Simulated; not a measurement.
# La3HIn, a composed functional: a self-consistent calculation at fixed positions

Program: an electronic-structure code (development build), plane waves with its own PAW datasets. The cell is a known structure type with other elements put in, then strained and with its atoms displaced. It was generated, and needn't be a real material.

## Input

Lengths are in Å, energies in eV and positions fractional. Keys for the starting density, mixing and convergence are left out.

```yaml
crystal:
  lattice:
    - [5.101334, 0.017152, -0.058126]
    - [0.017152, 5.168739, -0.007415]
    - [-0.058126, -0.007415, 5.303295]
  atoms:
    - { symbol: La, position: [0.456192, 0.526295, 0.03318] }
    - { symbol: La, position: [0.988307, 0.497457, 0.457104] }
    - { symbol: La, position: [0.458487, 0.055314, 0.511398] }
    - { symbol: H, position: [0.427839, 0.482228, 0.444542] }
    - { symbol: In, position: [0.959347, 0.997933, 0.996905] }
kpoints:
  mp_grid: { grid: [3, 2, 2], shift: [0, 0, 0] }
magnetization:
  spin_polarized: false
scf:
  occupations: { method: gaussian, width: 0.234 }
hamiltonian:
  pseudopotentials: { kind: paw }
  xc:
    exchange: pbe
    correlation: pbe
    exx: { coeff: 0.195, omega: 0.111 }
basis:
  ecutwfc: 420
```

## Result

The hybrid ran on the mesh above. Its free energy and density were then corrected to a 4×4×4 mesh, by adding the change that a PBE run showed between the two meshes.

- Free energy: -24378.9281 eV per cell, -4875.7856 eV per atom (its zero depends on the PAW datasets)
- Valence electrons: 47
- k-points at the start of the run: 8
- Spin: not polarised

Electrons near each atom are the smooth valence density's integral over a sphere (radii in Å: La 1.40, H 0.66, In 1.40). The spheres may overlap, only waves up to 11 Å⁻¹ are summed, and the values aren't ionic charges.

| Atom | Electrons |
|---|---|
| La 1 | 8.25 |
| La 2 | 8.26 |
| La 3 | 8.24 |
| H 4 | 0.70 |
| In 5 | 11.42 |

Long-wave Fourier components of the smooth valence density, as its integral over the cell times exp(-iG·r), in electrons:

| h k l | d, Å | Re | Im |
|---|---|---|---|
| 0 0 1 | 5.302 | 2.47 | -3.24 |
| 0 1 0 | 5.169 | 1.96 | -1.46 |
| 1 0 0 | 5.100 | 2.59 | -1.16 |
| 1 0 -1 | 3.717 | 4.58 | 2.47 |
| 0 1 -1 | 3.706 | 4.40 | -0.36 |
| 0 1 1 | 3.696 | 4.89 | 6.34 |
| 1 1 0 | 3.643 | 3.89 | 3.44 |
| 1 0 1 | 3.635 | 3.97 | 1.95 |
| 1 -1 0 | 3.618 | 4.56 | 1.32 |
| 1 1 -1 | 3.028 | 18.4 | 2.13 |
| 1 -1 -1 | 3.008 | 16.7 | 5.76 |
| 1 1 1 | 2.978 | 18.1 | 1.81 |
| 1 -1 1 | 2.970 | 17.4 | 5.50 |
| 0 0 2 | 2.651 | 15.7 | 0.69 |

This state isn't known to be the ground state.
